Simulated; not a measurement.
# Er2Ta2O8, a composed functional: a self-consistent calculation at fixed positions

Program: an electronic-structure code (development build), plane waves with its own PAW datasets. The cell is a known structure type with other elements put in, at an estimated volume. It was generated, and needn't be a real material.

## Input

Lengths are in Å, energies in eV and positions fractional. Keys for the starting density, mixing and convergence are left out.

```yaml
crystal:
  lattice:
    - [-0.497832, 0.0, 4.969275]
    - [5.385368, 0.0, 0.0]
    - [2.443768, 5.486225, 2.484638]
  atoms:
    - { symbol: Er, position: [0.88264, 0.13264, 0.23472] }
    - { symbol: Er, position: [0.11736, 0.86736, 0.76528] }
    - { symbol: Ta, position: [0.34936, 0.59936, 0.30128] }
    - { symbol: Ta, position: [0.65064, 0.40064, 0.69872] }
    - { symbol: O, position: [0.49997, 0.29667, 0.43606] }
    - { symbol: O, position: [0.06397, 0.76727, 0.43606] }
    - { symbol: O, position: [0.50003, 0.70333, 0.56394] }
    - { symbol: O, position: [0.93603, 0.23273, 0.56394] }
    - { symbol: O, position: [0.78232, 0.44552, 0.91276] }
    - { symbol: O, position: [0.30492, 0.14172, 0.91276] }
    - { symbol: O, position: [0.21768, 0.55448, 0.08724] }
    - { symbol: O, position: [0.69508, 0.85828, 0.08724] }
kpoints:
  mp_grid: { grid: [4, 4, 4], shift: [0.0, 0.0, 0.5] }
magnetization:
  spin_polarized: false
scf:
  occupations: { method: fermi_dirac }
  lower_state_search: "off"
hamiltonian:
  pseudopotentials: { kind: paw }
  xc: { exchange: { pbe: 0.69, b88: 0.31 }, correlation: lda }
basis:
  ecutwfc: 420
```

## Result

- Free energy: -49028.9665 eV per cell, -4085.7472 eV per atom (its zero depends on the PAW datasets)
- Energy extrapolated to zero smearing: -49028.3708 eV per cell
- Valence electrons: 118
- k-points at the start of the run: 22
- Spin: not polarised

Electrons near each atom are the smooth valence density's integral over a sphere (radii in Å: Er 1.40, Ta 1.40, O 0.95). The spheres may overlap, only waves up to 11 Å⁻¹ are summed, and the values aren't ionic charges.

| Atom | Electrons |
|---|---|
| Er 1 | 19.92 |
| Er 2 | 19.92 |
| Ta 3 | 12.46 |
| Ta 4 | 12.46 |
| O 5 | 5.84 |
| O 6 | 5.84 |
| O 7 | 5.84 |
| O 8 | 5.84 |
| O 9 | 5.86 |
| O 10 | 5.86 |
| O 11 | 5.86 |
| O 12 | 5.86 |

Long-wave Fourier components of the smooth valence density, as its integral over the cell times exp(-iG·r), in electrons:

| h k l | d, Å | Re | Im |
|---|---|---|---|
| 0 0 1 | 5.486 | -4.22 | 0.00 |
| 0 1 0 | 4.815 | 3.57 | 0.00 |
| 0 1 1 | 4.815 | -3.57 | 0.00 |
| 1 0 1 | 4.527 | 13.2 | 0.00 |
| 1 0 0 | 4.527 | 13.2 | 0.00 |
| 1 -1 1 | 3.146 | 43.9 | 0.00 |
| 1 -1 -1 | 3.146 | -43.9 | 0.00 |
| 0 1 2 | 3.021 | -13.0 | 0.00 |
| 0 1 -1 | 3.021 | 13.0 | 0.00 |
| 1 0 2 | 2.946 | -3.93 | 0.00 |
| 1 0 -1 | 2.946 | -3.93 | 0.00 |
| 1 1 0 | 2.936 | 40.2 | 0.00 |
| 1 1 2 | 2.936 | -40.2 | 0.00 |
| 0 0 2 | 2.743 | -16.3 | 0.00 |

This state isn't known to be the ground state.
